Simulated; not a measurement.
# NCH5, PBE: a self-consistent calculation at fixed positions

Program: an electronic-structure code (development build), plane waves with its own PAW datasets. The system is an isolated atom, molecule or cluster in a periodic box.

## Input

Lengths are in Å, energies in eV and positions fractional. Keys for the starting density, mixing and convergence are left out.

```yaml
crystal:
  lattice:
    - [13.023528, 0.0, 0.0]
    - [0.0, 13.681812, 0.0]
    - [0.0, 0.0, 13.560927]
  atoms:
    - { symbol: "N", position: [0.525588106, 0.539957439, 0.452048526] }
    - { symbol: C, position: [0.499894816, 0.472168445, 0.53312411] }
    - { symbol: H, position: [0.578770707, 0.505250338, 0.404536596] }
    - { symbol: H, position: [0.562408806, 0.59903767, 0.479299332] }
    - { symbol: H, position: [0.544684962, 0.488579421, 0.595463404] }
    - { symbol: H, position: [0.517140136, 0.40096233, 0.509031254] }
    - { symbol: H, position: [0.421229293, 0.477347837, 0.548754224] }
kpoints:
  mp_grid: { grid: [1, 1, 1], shift: [0.0, 0.0, 0.0] }
magnetization:
  spin_polarized: false
scf:
  occupations: { method: gaussian, width: 0.033 }
  lower_state_search: "off"
hamiltonian:
  pseudopotentials: { kind: paw }
  xc: pbe
basis:
  ecutwfc: 420
```

## Result

- Free energy: -715.2109 eV per cell, -102.1730 eV per atom (its zero depends on the PAW datasets)
- Energy extrapolated to zero smearing: -715.2109 eV per cell
- Valence electrons: 14
- k-points at the start of the run: 1
- Spin: not polarised

Electrons near each atom are the smooth valence density's integral over a sphere (radii in Å: N 1.02, C 1.06, H 0.66). The spheres may overlap, only waves up to 11 Å⁻¹ are summed, and the values aren't ionic charges.

| Atom | Electrons |
|---|---|
| N 1 | 5.41 |
| C 2 | 4.81 |
| H 3 | 0.90 |
| H 4 | 0.99 |
| H 5 | 0.94 |
| H 6 | 0.93 |
| H 7 | 0.94 |

Long-wave Fourier components of the smooth valence density, as its integral over the cell times exp(-iG·r), in electrons:

| h k l | d, Å | Re | Im |
|---|---|---|---|
| 0 1 0 | 13.682 | -13.1 | 0.40 |
| 0 0 1 | 13.561 | -13.0 | -0.49 |
| 1 0 0 | 13.024 | -13.3 | 1.41 |
| 0 1 1 | 9.632 | 12.9 | 0.08 |
| 0 1 -1 | 9.632 | 11.4 | -0.78 |
| 1 1 0 | 9.433 | 12.1 | -1.65 |
| 1 -1 0 | 9.433 | 12.8 | -0.93 |
| 1 0 1 | 9.393 | 12.8 | -0.82 |
| 1 0 -1 | 9.393 | 11.8 | -1.71 |
| 1 1 1 | 7.744 | -12.3 | 1.15 |
| 1 1 -1 | 7.744 | -10.0 | 1.78 |
| 1 -1 1 | 7.744 | -11.6 | 0.36 |
| 1 -1 -1 | 7.744 | -12.1 | 1.32 |
| 0 2 0 | 6.841 | 10.8 | -0.73 |

This state isn't known to be the ground state.
